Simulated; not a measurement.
# Sc2Cd6, PBE0: a self-consistent calculation at fixed positions

Program: an electronic-structure code (development build), plane waves with its own PAW datasets. The cell matches entry 1525206 of the Crystallography Open Database, at 1.036 times its volume per atom.

## Input

Lengths are in Å, energies in eV and positions fractional. Keys for the starting density, mixing and convergence are left out.

```yaml
crystal:
  lattice:
    - [3.202207, 5.546384, 0.0]
    - [-3.202207, 5.546384, 0.0]
    - [0.0, 0.0, 4.91005]
  atoms:
    - { symbol: Sc, position: [0.3333, 0.3334, 0.25] }
    - { symbol: Sc, position: [0.6666, 0.6667, 0.75] }
    - { symbol: Cd, position: [0.833, 0.833, 0.25] }
    - { symbol: Cd, position: [0.167, 0.666, 0.75] }
    - { symbol: Cd, position: [0.334, 0.833, 0.25] }
    - { symbol: Cd, position: [0.167, 0.167, 0.75] }
    - { symbol: Cd, position: [0.833, 0.334, 0.25] }
    - { symbol: Cd, position: [0.666, 0.167, 0.75] }
kpoints:
  mp_grid: { grid: [2, 2, 2], shift: [0, 0, 0] }
magnetization:
  spin_polarized: false
scf:
  occupations: { method: fermi_dirac }
hamiltonian:
  pseudopotentials: { kind: paw }
  xc: pbe0
basis:
  ecutwfc: 420
```

## Result

The hybrid ran on the mesh above. Its free energy and density were then corrected to a 3×3×4 mesh, by adding the change that a PBE run showed between the two meshes.

- Free energy: -53818.9702 eV per cell, -6727.3713 eV per atom (its zero depends on the PAW datasets)
- Valence electrons: 142
- k-points at the start of the run: 6
- Spin: not polarised

Electrons near each atom are the smooth valence density's integral over a sphere (radii in Å: Sc 1.40, Cd 1.40). The spheres may overlap, only waves up to 11 Å⁻¹ are summed, and the values aren't ionic charges.

| Atom | Electrons |
|---|---|
| Sc 1 | 9.32 |
| Sc 2 | 9.32 |
| Cd 3 | 18.78 |
| Cd 4 | 18.79 |
| Cd 5 | 18.79 |
| Cd 6 | 18.78 |
| Cd 7 | 18.79 |
| Cd 8 | 18.79 |

Long-wave Fourier components of the smooth valence density, as its integral over the cell times exp(-iG·r), in electrons:

| h k l | d, Å | Re | Im |
|---|---|---|---|
| 0 1 0 | 5.546 | 8.26 | 0.00 |
| 1 0 0 | 5.546 | 8.26 | 0.00 |
| 1 1 0 | 5.546 | 8.34 | 0.00 |
| 0 1 1 | 3.676 | 13.9 | 0.00 |
| 0 1 -1 | 3.676 | -13.9 | 0.00 |
| 1 0 1 | 3.676 | 13.9 | 0.00 |
| 1 0 -1 | 3.676 | -13.9 | 0.00 |
| 1 1 1 | 3.676 | -13.9 | 0.00 |
| 1 1 -1 | 3.676 | 13.9 | 0.00 |
| 1 -1 0 | 3.202 | -15.2 | 0.01 |
| 1 2 0 | 3.202 | -15.1 | 0.00 |
| 2 1 0 | 3.202 | -15.1 | 0.00 |
| 0 2 0 | 2.773 | -43.8 | 0.00 |
| 2 0 0 | 2.773 | -43.8 | 0.00 |

This state isn't known to be the ground state.
